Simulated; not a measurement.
# S8Tl6Sb2, r2SCAN: a self-consistent calculation at fixed positions

Program: an electronic-structure code (development build), plane waves with its own PAW datasets. The cell is a slab in vacuum. It was generated, and needn't be a real material.

## Input

Lengths are in Å, energies in eV and positions fractional. Keys for the starting density, mixing and convergence are left out.

```yaml
crystal:
  lattice:
    - [6.619062, 0.0, 0.0]
    - [-0.835834, 11.622321, 0.0]
    - [0.0, 0.0, 16.141363]
  atoms:
    - { symbol: S, position: [0.963041, 0.017187, 0.134286] }
    - { symbol: Tl, position: [0.711692, 0.386271, 0.319471] }
    - { symbol: Sb, position: [0.09008, 0.668094, 0.243216] }
    - { symbol: S, position: [0.231427, 0.493676, 0.299756] }
    - { symbol: Tl, position: [0.393093, 0.934096, 0.144378] }
    - { symbol: Tl, position: [0.42146, 0.468942, 0.118612] }
    - { symbol: S, position: [0.942954, 0.158102, 0.33622] }
    - { symbol: S, position: [0.719748, 0.652358, 0.242788] }
    - { symbol: Tl, position: [0.760229, 0.926076, 0.296792] }
    - { symbol: Sb, position: [0.055911, 0.197722, 0.197847] }
    - { symbol: S, position: [0.932191, 0.348993, 0.145386] }
    - { symbol: S, position: [0.188277, 0.823861, 0.316922] }
    - { symbol: S, position: [0.421375, 0.20521, 0.19992] }
    - { symbol: Tl, position: [0.665056, 0.190005, 0.026187] }
    - { symbol: S, position: [0.21574, 0.683196, 0.116454] }
    - { symbol: Tl, position: [0.758827, 0.75714, 0.062592] }
kpoints:
  mp_grid: { grid: [3, 2, 1], shift: [0.5, 0.0, 0.0] }
magnetization:
  spin_polarized: false
scf:
  occupations: { method: fermi_dirac, width: 0.0449 }
  lower_state_search: "off"
hamiltonian:
  pseudopotentials: { kind: paw }
  xc: r2scan
basis:
  ecutwfc: 500
```

## Result

- Free energy: -88999.4736 eV per cell, -5562.4671 eV per atom (its zero depends on the PAW datasets)
- Energy extrapolated to zero smearing: -88999.4736 eV per cell
- Valence electrons: 156
- k-points at the start of the run: 4
- Spin: not polarised

Electrons near each atom are the smooth valence density's integral over a sphere (radii in Å: S 1.32, Tl 1.40, Sb 1.40). The spheres may overlap, only waves up to 11 Å⁻¹ are summed, and the values aren't ionic charges.

| Atom | Electrons |
|---|---|
| S 1 | 5.29 |
| Tl 2 | 11.12 |
| Sb 3 | 13.38 |
| S 4 | 5.17 |
| Tl 5 | 11.14 |
| Tl 6 | 11.14 |
| S 7 | 5.25 |
| S 8 | 5.20 |
| Tl 9 | 11.15 |
| Sb 10 | 13.35 |
| S 11 | 5.43 |
| S 12 | 5.35 |
| S 13 | 5.23 |
| Tl 14 | 11.11 |
| S 15 | 5.44 |
| Tl 16 | 11.11 |

Long-wave Fourier components of the smooth valence density, as the integral over the cell of the density times exp(-iG·r), in electrons:

| h k l | d, Å | Re | Im |
|---|---|---|---|
| 0 0 1 | 16.141 | 43.9 | -118 |
| 0 1 0 | 11.622 | 1.81 | -0.96 |
| 0 1 1 | 9.432 | 6.10 | 0.00 |
| 0 1 -1 | 9.432 | 2.52 | -2.10 |
| 0 0 2 | 8.071 | -46.0 | -36.7 |
| 0 1 2 | 6.629 | 5.10 | -6.74 |
| 0 1 -2 | 6.629 | 3.10 | -0.53 |
| 1 0 0 | 6.602 | 10.4 | 11.4 |
| 1 0 1 | 6.111 | -9.71 | -13.1 |
| 1 0 -1 | 6.111 | -10.0 | 18.0 |
| 1 -1 0 | 5.926 | -4.12 | 6.65 |
| 0 2 0 | 5.811 | -15.6 | -1.31 |
| 1 1 0 | 5.571 | 13.0 | 10.6 |
| 1 -1 1 | 5.563 | 7.26 | 4.01 |

This state isn't known to be the ground state.
